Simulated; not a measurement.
# As2Zr2Be2, PBE with spin-orbit coupling: a self-consistent calculation at fixed positions

Program: an electronic-structure code (development build), plane waves with its own PAW datasets. The cell is a known structure type with other elements put in, at an estimated volume, with no exact symmetry. It was generated, and needn't be a real material.

## Input

Lengths are in Å, energies in eV and positions fractional. Keys for the starting density, mixing and convergence are left out.

```yaml
crystal:
  lattice:
    - [3.98984747, -0.02508791, 0.03679414]
    - [-0.02508791, 3.93700251, -0.02460707]
    - [0.06103532, -0.04081984, 6.67626324]
  atoms:
    - { symbol: As, position: [0.005819, 0.505706, 0.775542] }
    - { symbol: As, position: [0.491796, 0.992402, 0.231826] }
    - { symbol: Zr, position: [0.982487, 0.498131, 0.366239] }
    - { symbol: Zr, position: [0.504732, 0.970885, 0.631071] }
    - { symbol: Be, position: [0.040258, 0.005377, 0.006136] }
    - { symbol: Be, position: [0.465632, 0.546445, 0.020345] }
kpoints:
  mp_grid: { grid: [5, 5, 3], shift: [0.0, 0.0, 0.0] }
magnetization:
  noncollinear: true
  spin_orbit: true
scf:
  occupations: { method: fermi_dirac }
hamiltonian:
  pseudopotentials: { kind: paw_fr }
  xc: pbe
basis:
  ecutwfc: 420
```

## Result

- Free energy: -18269.1136 eV per cell, -3044.8523 eV per atom (its zero depends on the PAW datasets)
- Energy extrapolated to zero smearing: -18269.0475 eV per cell
- Valence electrons: 58
- k-points at the start of the run: 38
- Spin: spinor wavefunctions, with every site's spin moment under 0.01 μB

Electrons near each atom are the smooth valence density's integral over a sphere (radii in Å: As 1.40, Zr 1.40, Be 1.31). The spheres may overlap, only waves up to 11 Å⁻¹ are summed, and the values aren't ionic charges.

| Atom | Electrons |
|---|---|
| As 1 | 14.20 |
| As 2 | 14.31 |
| Zr 3 | 10.00 |
| Zr 4 | 10.00 |
| Be 5 | 1.72 |
| Be 6 | 1.78 |

Long-wave Fourier components of the smooth valence density, as its integral over the cell times exp(-iG·r), in electrons:

| h k l | d, Å | Re | Im |
|---|---|---|---|
| 0 0 1 | 6.675 | -6.93 | -0.47 |
| 1 0 0 | 3.989 | -0.04 | -0.41 |
| 0 1 0 | 3.937 | -0.11 | 2.59 |
| 1 0 1 | 3.452 | 0.83 | 10.5 |
| 0 1 -1 | 3.409 | 0.34 | 11.0 |
| 1 0 -1 | 3.397 | 0.39 | -12.7 |
| 0 1 1 | 3.373 | -1.28 | -12.0 |
| 0 0 2 | 3.337 | -20.3 | 0.68 |
| 1 -1 0 | 2.820 | -29.3 | 0.74 |
| 1 1 0 | 2.785 | -28.9 | -1.94 |
| 1 -1 1 | 2.618 | 3.47 | -0.15 |
| 1 0 2 | 2.583 | -0.37 | 15.1 |
| 1 -1 -1 | 2.578 | 5.57 | -0.41 |
| 1 1 1 | 2.574 | 3.10 | 0.82 |

This state isn't known to be the ground state.
